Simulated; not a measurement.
# CH2F2, r2SCAN: a self-consistent calculation at fixed positions

Program: an electronic-structure code (development build), plane waves with its own PAW datasets. The system is an isolated atom, molecule or cluster in a periodic box.

## Input

Lengths are in Å, energies in eV and positions fractional. Keys for the starting density, mixing and convergence are left out.

```yaml
crystal:
  lattice:
    - [10.009908, 0.0, 0.0]
    - [0.0, 9.727247, 0.0]
    - [0.0, 0.0, 9.986822]
  atoms:
    - { symbol: C, position: [0.528928407, 0.530922303, 0.492752883] }
    - { symbol: H, position: [0.521204705, 0.416483518, 0.484372273] }
    - { symbol: F, position: [0.595277196, 0.583516482, 0.405658379] }
    - { symbol: H, position: [0.565089892, 0.544733206, 0.594341621] }
    - { symbol: F, position: [0.404722804, 0.574090508, 0.489669992] }
kpoints:
  mp_grid: { grid: [1, 1, 1], shift: [0.0, 0.0, 0.0] }
magnetization:
  spin_polarized: false
scf:
  occupations: { method: fermi_dirac }
  lower_state_search: "off"
hamiltonian:
  pseudopotentials: { kind: paw }
  xc: r2scan
basis:
  ecutwfc: 500
```

## Result

- Free energy: -1901.6160 eV per cell, -380.3232 eV per atom (its zero depends on the PAW datasets)
- Energy extrapolated to zero smearing: -1901.6160 eV per cell
- Valence electrons: 20
- k-points at the start of the run: 1
- Spin: not polarised

Electrons near each atom are the smooth valence density's integral over a sphere (radii in Å: C 1.06, H 0.66, F 0.96). The spheres may overlap, only waves up to 11 Å⁻¹ are summed, and the values aren't ionic charges.

| Atom | Electrons |
|---|---|
| C 1 | 6.12 |
| H 2 | 0.89 |
| F 3 | 7.06 |
| H 4 | 0.92 |
| F 5 | 6.94 |

Long-wave Fourier components of the smooth valence density, as its integral over the cell times exp(-iG·r), in electrons:

| h k l | d, Å | Re | Im |
|---|---|---|---|
| 1 0 0 | 10.010 | -16.8 | 1.09 |
| 0 0 1 | 9.987 | -18.0 | -4.06 |
| 0 1 0 | 9.727 | -17.4 | 7.07 |
| 1 0 1 | 7.070 | 16.9 | 2.90 |
| 1 0 -1 | 7.070 | 13.4 | -3.60 |
| 1 1 0 | 6.976 | 14.3 | -6.62 |
| 1 -1 0 | 6.976 | 15.0 | 4.81 |
| 0 1 1 | 6.968 | 17.6 | -2.85 |
| 0 1 -1 | 6.968 | 13.8 | -9.64 |
| 1 1 1 | 5.719 | -16.2 | 3.48 |
| 1 1 -1 | 5.719 | -10.3 | 7.15 |
| 1 -1 1 | 5.719 | -13.1 | -8.38 |
| 1 -1 -1 | 5.719 | -13.3 | -1.19 |
| 2 0 0 | 5.005 | 8.89 | -1.88 |

This state isn't known to be the ground state.
